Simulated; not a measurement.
# Er2Si2Al, PBE: a self-consistent calculation at fixed positions

Program: an electronic-structure code (development build), plane waves with its own PAW datasets. The cell is a known structure type with other elements put in, then strained and with its atoms displaced. It was generated, and needn't be a real material.

## Input

Lengths are in Å, energies in eV and positions fractional. Keys for the starting density, mixing and convergence are left out.

```yaml
crystal:
  lattice:
    - [-0.007127, 0.009524, 4.049031]
    - [4.247686, -2.843361, 2.010096]
    - [4.295728, 2.903653, -2.02522]
  atoms:
    - { symbol: Er, position: [0.526133, 0.714986, 0.696418] }
    - { symbol: Er, position: [0.51493, 0.266361, 0.306328] }
    - { symbol: Si, position: [0.762681, 0.726504, 0.222931] }
    - { symbol: Si, position: [0.2571, 0.295869, 0.678896] }
    - { symbol: Al, position: [0.95972, 0.01157, 0.996175] }
kpoints:
  mp_grid: { grid: [5, 4, 4], shift: [0.5, 0.0, 0.0] }
magnetization:
  spin_polarized: false
scf:
  occupations: { method: fermi_dirac }
  lower_state_search: "off"
hamiltonian:
  pseudopotentials: { kind: paw }
  xc: pbe
basis:
  ecutwfc: 420
```

## Result

- Free energy: -25983.4190 eV per cell, -5196.6838 eV per atom (its zero depends on the PAW datasets)
- Energy extrapolated to zero smearing: -25982.8821 eV per cell
- Valence electrons: 55
- k-points at the start of the run: 42
- Spin: not polarised

Electrons near each atom are the smooth valence density's integral over a sphere (radii in Å: Er 1.40, Si 1.40, Al 1.40). The spheres may overlap, only waves up to 11 Å⁻¹ are summed, and the values aren't ionic charges.

| Atom | Electrons |
|---|---|
| Er 1 | 20.09 |
| Er 2 | 20.11 |
| Si 3 | 3.50 |
| Si 4 | 3.50 |
| Al 5 | 2.28 |

Long-wave Fourier components of the smooth valence density, as its integral over the cell times exp(-iG·r), in electrons:

| h k l | d, Å | Re | Im |
|---|---|---|---|
| 0 0 1 | 4.805 | -11.4 | -0.07 |
| 0 1 0 | 4.742 | -5.30 | -0.41 |
| 0 1 1 | 4.271 | -25.0 | -0.54 |
| 1 0 -1 | 3.664 | 9.77 | 0.16 |
| 1 1 0 | 3.654 | 1.65 | 0.39 |
| 1 0 0 | 3.319 | -29.9 | 4.20 |
| 1 1 -1 | 3.304 | -28.4 | 1.58 |
| 0 1 -1 | 2.878 | 26.4 | 2.63 |
| 1 0 -2 | 2.628 | 20.1 | -2.40 |
| 1 1 1 | 2.628 | 23.6 | -1.82 |
| 1 -1 -1 | 2.614 | 22.5 | -3.96 |
| 1 2 0 | 2.600 | 25.9 | -0.40 |
| 0 1 2 | 2.567 | 19.6 | 0.78 |
| 0 2 1 | 2.538 | 15.7 | 1.67 |

This state isn't known to be the ground state.
